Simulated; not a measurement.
# PtF3, r2SCAN: a self-consistent calculation at fixed positions

Program: an electronic-structure code (development build), plane waves with its own PAW datasets. The system is an isolated atom, molecule or cluster in a periodic box.

## Input

Lengths are in Å, energies in eV and positions fractional. Keys for the starting density, mixing and convergence are left out.

```yaml
crystal:
  lattice:
    - [11.362326, 0.0, 0.0]
    - [0.0, 11.362326, 0.0]
    - [0.0, 0.0, 11.362326]
  atoms:
    - { symbol: Pt, position: [0.5, 0.5, 0.5] }
    - { symbol: F, position: [0.646044344, 0.5, 0.559997472] }
    - { symbol: F, position: [0.426977828, 0.626478112, 0.559997472] }
    - { symbol: F, position: [0.426977828, 0.373521888, 0.559997472] }
kpoints:
  mp_grid: { grid: [1, 1, 1], shift: [0.0, 0.0, 0.0] }
magnetization:
  spin_polarized: false
scf:
  occupations: { method: fermi_dirac }
  lower_state_search: "off"
hamiltonian:
  pseudopotentials: { kind: paw }
  xc: r2scan
total_charge: 1
basis:
  ecutwfc: 500
```

## Result

- Free energy: -14950.5995 eV per cell, -3737.6499 eV per atom (its zero depends on the PAW datasets)
- Energy extrapolated to zero smearing: -14950.5992 eV per cell
- Valence electrons: 38
- k-points at the start of the run: 1
- Spin: not polarised

Electrons near each atom are the smooth valence density's integral over a sphere (radii in Å: Pt 1.40, F 0.96). The spheres may overlap, only waves up to 11 Å⁻¹ are summed, and the values aren't ionic charges.

| Atom | Electrons |
|---|---|
| Pt 1 | 17.46 |
| F 2 | 6.67 |
| F 3 | 6.67 |
| F 4 | 6.67 |

Long-wave Fourier components of the smooth valence density, as its integral over the cell times exp(-iG·r), in electrons:

| h k l | d, Å | Re | Im |
|---|---|---|---|
| 0 0 1 | 11.362 | -35.5 | 7.68 |
| 0 1 0 | 11.362 | -32.9 | 0.00 |
| 1 0 0 | 11.362 | -32.9 | -0.63 |
| 0 1 1 | 8.034 | 30.9 | -6.04 |
| 0 1 -1 | 8.034 | 30.9 | 6.04 |
| 1 0 1 | 8.034 | 31.1 | -5.47 |
| 1 0 -1 | 8.034 | 30.6 | 6.61 |
| 1 1 0 | 8.034 | 28.4 | -1.17 |
| 1 -1 0 | 8.034 | 28.4 | -1.17 |
| 1 1 1 | 6.560 | -26.3 | 5.68 |
| 1 1 -1 | 6.560 | -27.1 | -3.54 |
| 1 -1 1 | 6.560 | -26.3 | 5.68 |
| 1 -1 -1 | 6.560 | -27.1 | -3.54 |
| 0 0 2 | 5.681 | 28.9 | -13.5 |

This state isn't known to be the ground state.
